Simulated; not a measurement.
# Sc2FeWO6, r2SCAN: a self-consistent calculation at fixed positions

Program: an electronic-structure code (development build), plane waves with its own PAW datasets. The cell is a known structure type with other elements put in, at an estimated volume. It was generated, and needn't be a real material.

## Input

Lengths are in Å, energies in eV and positions fractional. Keys for the starting density, mixing and convergence are left out.

```yaml
crystal:
  lattice:
    - [0.0, 3.67017385, 3.67017385]
    - [3.67017385, 0.0, 3.67017385]
    - [3.67017385, 3.67017385, 0.0]
  atoms:
    - { symbol: Sc, position: [0.25, 0.25, 0.25] }
    - { symbol: Sc, position: [0.75, 0.75, 0.75] }
    - { symbol: Fe, position: [0.0, 0.0, 0.0] }
    - { symbol: W, position: [0.5, 0.5, 0.5] }
    - { symbol: O, position: [0.73797, 0.26203, 0.26203] }
    - { symbol: O, position: [0.26203, 0.73797, 0.26203] }
    - { symbol: O, position: [0.26203, 0.73797, 0.73797] }
    - { symbol: O, position: [0.73797, 0.26203, 0.73797] }
    - { symbol: O, position: [0.26203, 0.26203, 0.73797] }
    - { symbol: O, position: [0.73797, 0.73797, 0.26203] }
kpoints:
  mp_grid: { grid: [4, 4, 4], shift: [0.0, 0.0, 0.0] }
magnetization:
  spin_polarized: false
scf:
  occupations: { method: fermi_dirac }
  lower_state_search: "off"
hamiltonian:
  pseudopotentials: { kind: paw }
  xc: r2scan
basis:
  ecutwfc: 500
```

## Result

- Free energy: -22577.1957 eV per cell, -2257.7196 eV per atom (its zero depends on the PAW datasets)
- Energy extrapolated to zero smearing: -22577.1104 eV per cell
- Valence electrons: 88
- k-points at the start of the run: 8
- Spin: not polarised

Electrons near each atom are the smooth valence density's integral over a sphere (radii in Å: Sc 1.40, Fe 1.40, W 1.40, O 0.95). The spheres may overlap, only waves up to 11 Å⁻¹ are summed, and the values aren't ionic charges.

| Atom | Electrons |
|---|---|
| Sc 1 | 9.37 |
| Sc 2 | 9.37 |
| Fe 3 | 17.01 |
| W 4 | 16.18 |
| O 5 | 5.99 |
| O 6 | 5.99 |
| O 7 | 5.99 |
| O 8 | 5.99 |
| O 9 | 5.99 |
| O 10 | 5.99 |

Long-wave Fourier components of the smooth valence density, as its integral over the cell times exp(-iG·r), in electrons:

| h k l | d, Å | Re | Im |
|---|---|---|---|
| 0 0 1 | 4.238 | 1.20 | 0.00 |
| 0 1 0 | 4.238 | 1.20 | 0.00 |
| 1 0 0 | 4.238 | 1.20 | 0.00 |
| 1 1 1 | 4.238 | 1.20 | 0.00 |
| 0 1 1 | 3.670 | 16.8 | 0.00 |
| 1 0 1 | 3.670 | 16.8 | 0.00 |
| 1 1 0 | 3.670 | 16.8 | 0.00 |
| 0 1 -1 | 2.595 | 19.7 | 0.00 |
| 1 0 -1 | 2.595 | 19.7 | 0.00 |
| 1 1 2 | 2.595 | 19.7 | 0.00 |
| 1 -1 0 | 2.595 | 19.7 | 0.00 |
| 1 2 1 | 2.595 | 19.7 | 0.00 |
| 2 1 1 | 2.595 | 19.7 | 0.00 |
| 0 1 2 | 2.213 | 5.01 | 0.00 |

This state isn't known to be the ground state.
